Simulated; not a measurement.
# Hg4Al6Br2, PBE: a self-consistent calculation at fixed positions

Program: an electronic-structure code (development build), plane waves with its own PAW datasets. The cell is a known structure type with other elements put in, then strained and with its atoms displaced. It was generated, and needn't be a real material.

## Input

Lengths are in Å, energies in eV and positions fractional. Keys for the starting density, mixing and convergence are left out.

```yaml
crystal:
  lattice:
    - [3.986829, 4.262028, 0.040232]
    - [3.96489, -4.242705, -0.030802]
    - [1.492969, -0.055486, -7.556761]
  atoms:
    - { symbol: Hg, position: [0.178372, 0.877837, 0.02594] }
    - { symbol: Hg, position: [0.875612, 0.151181, 0.513934] }
    - { symbol: Hg, position: [0.652625, 0.339211, 0.896866] }
    - { symbol: Hg, position: [0.360459, 0.635958, 0.389545] }
    - { symbol: Al, position: [0.193179, 0.033557, 0.716184] }
    - { symbol: Al, position: [0.059266, 0.144665, 0.179916] }
    - { symbol: Al, position: [0.044578, 0.49599, 0.942553] }
    - { symbol: Al, position: [0.454518, 0.972591, 0.492988] }
    - { symbol: Al, position: [0.380124, 0.284488, 0.233316] }
    - { symbol: Al, position: [0.330478, 0.437905, 0.745924] }
    - { symbol: Br, position: [0.600857, 0.841815, 0.943543] }
    - { symbol: Br, position: [0.903641, 0.620807, 0.507898] }
kpoints:
  mp_grid: { grid: [3, 3, 3], shift: [0.0, 0.0, 0.0] }
magnetization:
  spin_polarized: false
scf:
  occupations: { method: tetrahedron }
  lower_state_search: "off"
hamiltonian:
  pseudopotentials: { kind: paw }
  xc: pbe
basis:
  ecutwfc: 420
```

## Result

- Free energy: -64036.7784 eV per cell, -5336.3982 eV per atom (its zero depends on the PAW datasets)
- Valence electrons: 112
- k-points at the start of the run: 14
- Spin: not polarised

Electrons near each atom are the smooth valence density's integral over a sphere (radii in Å: Hg 1.40, Al 1.40, Br 1.40). The spheres may overlap, only waves up to 11 Å⁻¹ are summed, and the values aren't ionic charges.

| Atom | Electrons |
|---|---|
| Hg 1 | 19.02 |
| Hg 2 | 18.69 |
| Hg 3 | 18.77 |
| Hg 4 | 18.82 |
| Al 5 | 2.35 |
| Al 6 | 2.70 |
| Al 7 | 2.39 |
| Al 8 | 2.45 |
| Al 9 | 2.28 |
| Al 10 | 2.36 |
| Br 11 | 6.16 |
| Br 12 | 6.11 |

Long-wave Fourier components of the smooth valence density, as its integral over the cell times exp(-iG·r), in electrons:

| h k l | d, Å | Re | Im |
|---|---|---|---|
| 0 0 1 | 7.558 | 0.49 | 1.26 |
| 1 0 0 | 5.772 | -0.94 | -2.77 |
| 0 1 0 | 5.726 | 1.80 | 0.41 |
| 0 1 1 | 4.941 | 22.8 | 3.65 |
| 1 0 1 | 4.910 | -28.0 | -5.92 |
| 1 0 -1 | 4.321 | 10.5 | -5.39 |
| 0 1 -1 | 4.262 | -9.13 | 3.10 |
| 1 -1 0 | 4.252 | -15.0 | 1.57 |
| 1 1 0 | 3.901 | 48.2 | -7.78 |
| 0 0 2 | 3.779 | 40.1 | 22.8 |
| 1 1 1 | 3.776 | -0.67 | -6.27 |
| 1 -1 -1 | 3.732 | -15.9 | -39.2 |
| 1 -1 1 | 3.680 | 9.11 | -42.9 |
| 0 1 2 | 3.401 | 12.4 | -17.1 |

This state isn't known to be the ground state.
